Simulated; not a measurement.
# Eu3Pt7Si2, PBE: a self-consistent calculation at fixed positions

Program: an electronic-structure code (development build), plane waves with its own PAW datasets. The cell is a known structure type with other elements put in, then strained and with its atoms displaced. It was generated, and needn't be a real material.

## Input

Lengths are in Å, energies in eV and positions fractional. Keys for the starting density, mixing and convergence are left out.

```yaml
crystal:
  lattice:
    - [5.924043, -0.013922, 0.03172]
    - [-2.974078, 4.978819, -0.205881]
    - [-2.922403, 1.362385, 7.856236]
  atoms:
    - { symbol: Eu, position: [0.146263, 0.884404, 0.4188] }
    - { symbol: Eu, position: [0.871924, 0.147042, 0.564228] }
    - { symbol: Eu, position: [0.977645, 0.013928, 0.000784] }
    - { symbol: Pt, position: [0.552837, 0.400079, 0.191397] }
    - { symbol: Pt, position: [0.568573, 0.931793, 0.189351] }
    - { symbol: Pt, position: [0.05162, 0.41922, 0.203034] }
    - { symbol: Pt, position: [0.448988, 0.567136, 0.804117] }
    - { symbol: Pt, position: [0.936141, 0.56808, 0.788151] }
    - { symbol: Pt, position: [0.425883, 0.065646, 0.811243] }
    - { symbol: Pt, position: [0.515625, 0.513895, 0.48109] }
    - { symbol: Si, position: [0.291369, 0.630997, 0.016132] }
    - { symbol: Si, position: [0.654007, 0.321763, 0.00519] }
kpoints:
  mp_grid: { grid: [4, 4, 3], shift: [0.5, 0.0, 0.5] }
magnetization:
  spin_polarized: false
scf:
  occupations: { method: fermi_dirac }
  lower_state_search: "off"
hamiltonian:
  pseudopotentials: { kind: paw }
  xc: pbe
basis:
  ecutwfc: 420
```

## Result

- Free energy: -115221.0632 eV per cell, -9601.7553 eV per atom (its zero depends on the PAW datasets)
- Energy extrapolated to zero smearing: -115219.7072 eV per cell
- Valence electrons: 185
- k-points at the start of the run: 24
- Spin: not polarised

Electrons near each atom are the smooth valence density's integral over a sphere (radii in Å: Eu 1.40, Pt 1.40, Si 1.40). The spheres may overlap, only waves up to 11 Å⁻¹ are summed, and the values aren't ionic charges.

| Atom | Electrons |
|---|---|
| Eu 1 | 14.69 |
| Eu 2 | 14.68 |
| Eu 3 | 14.77 |
| Pt 4 | 17.28 |
| Pt 5 | 17.28 |
| Pt 6 | 17.31 |
| Pt 7 | 17.03 |
| Pt 8 | 17.07 |
| Pt 9 | 17.16 |
| Pt 10 | 16.81 |
| Si 11 | 4.78 |
| Si 12 | 5.33 |

Long-wave Fourier components of the smooth valence density, as its integral over the cell times exp(-iG·r), in electrons:

| h k l | d, Å | Re | Im |
|---|---|---|---|
| 0 0 1 | 7.918 | 10.8 | -3.56 |
| 1 0 0 | 4.935 | -13.5 | 2.73 |
| 1 -1 -1 | 4.934 | -17.1 | 1.66 |
| 0 1 0 | 4.932 | -11.3 | -5.57 |
| 1 -1 0 | 4.767 | 2.49 | 0.36 |
| 1 0 -1 | 4.720 | -3.77 | -0.85 |
| 0 1 1 | 4.459 | -3.03 | -4.36 |
| 0 0 2 | 3.959 | -19.3 | 2.25 |
| 0 1 -1 | 3.958 | 9.73 | -0.42 |
| 1 0 1 | 3.803 | 0.19 | 1.59 |
| 1 -1 -2 | 3.778 | 5.48 | 0.19 |
| 1 -1 1 | 3.561 | 2.45 | 2.03 |
| 1 0 -2 | 3.522 | -0.57 | 6.17 |
| 0 1 2 | 3.308 | 5.25 | -0.65 |

This state isn't known to be the ground state.
